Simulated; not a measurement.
# PS2, a composed functional: a self-consistent calculation at fixed positions

Program: an electronic-structure code (development build), plane waves with its own PAW datasets. The system is an isolated atom, molecule or cluster in a periodic box.

## Input

Lengths are in Å, energies in eV and positions fractional. Keys for the starting density, mixing and convergence are left out.

```yaml
crystal:
  lattice:
    - [9.80285, 0.0, 0.0]
    - [0.0, 11.769903, 0.0]
    - [0.0, 0.0, 11.846871]
  atoms:
    - { symbol: P, position: [0.486636386, 0.560021661, 0.55499235], spin: 1.0 }
    - { symbol: S, position: [0.513363614, 0.414178879, 0.586817568] }
    - { symbol: S, position: [0.505706904, 0.585821121, 0.413182432] }
kpoints:
  mp_grid: { grid: [1, 1, 1], shift: [0, 0, 0] }
magnetization:
  spin_polarized: true
scf:
  occupations: { method: gaussian, width: 0.1685 }
hamiltonian:
  pseudopotentials: { kind: paw }
  xc: { exchange: pbe, correlation: pbe, exx: { coeff: 0.326 } }
basis:
  ecutwfc: 420
```

## Result

- Free energy: -2559.4054 eV per cell, -853.1351 eV per atom (its zero depends on the PAW datasets)
- Energy extrapolated to zero smearing: -2559.4054 eV per cell
- Valence electrons: 17
- k-points at the start of the run: 1
- Spin: collinear
- Total spin moment of the cell: about 1.0 μB

Electrons near each atom are the smooth valence density's integral over a sphere (radii in Å: P 1.39, S 1.32). The spheres may overlap, only waves up to 11 Å⁻¹ are summed, and the values aren't ionic charges. The spin moments are the program's own, from other spheres that don't overlap.

| Atom | Electrons | Spin moment, μB |
|---|---|---|
| P 1 | 5.87 | 0.10 |
| S 2 | 5.65 | 0.11 |
| S 3 | 5.75 | 0.09 |

Long-wave Fourier components of the smooth valence density, as its integral over the cell times exp(-iG·r), in electrons:

| h k l | d, Å | Re | Im |
|---|---|---|---|
| 0 0 1 | 11.847 | -14.1 | 1.54 |
| 0 1 0 | 11.770 | -14.1 | 1.64 |
| 1 0 0 | 9.803 | -15.6 | 0.29 |
| 0 1 1 | 8.350 | 14.1 | -2.84 |
| 0 1 -1 | 8.350 | 9.23 | -0.11 |
| 1 0 1 | 7.553 | 12.9 | -1.61 |
| 1 0 -1 | 7.553 | 12.9 | 1.17 |
| 1 1 0 | 7.532 | 13.1 | -1.73 |
| 1 -1 0 | 7.532 | 12.6 | 1.27 |
| 1 1 1 | 6.356 | -13.1 | 2.94 |
| 1 1 -1 | 6.356 | -8.68 | 0.10 |
| 1 -1 1 | 6.356 | -8.23 | -0.14 |
| 1 -1 -1 | 6.356 | -12.7 | -2.23 |
| 0 0 2 | 5.923 | 7.34 | -2.26 |

This state isn't known to be the ground state.
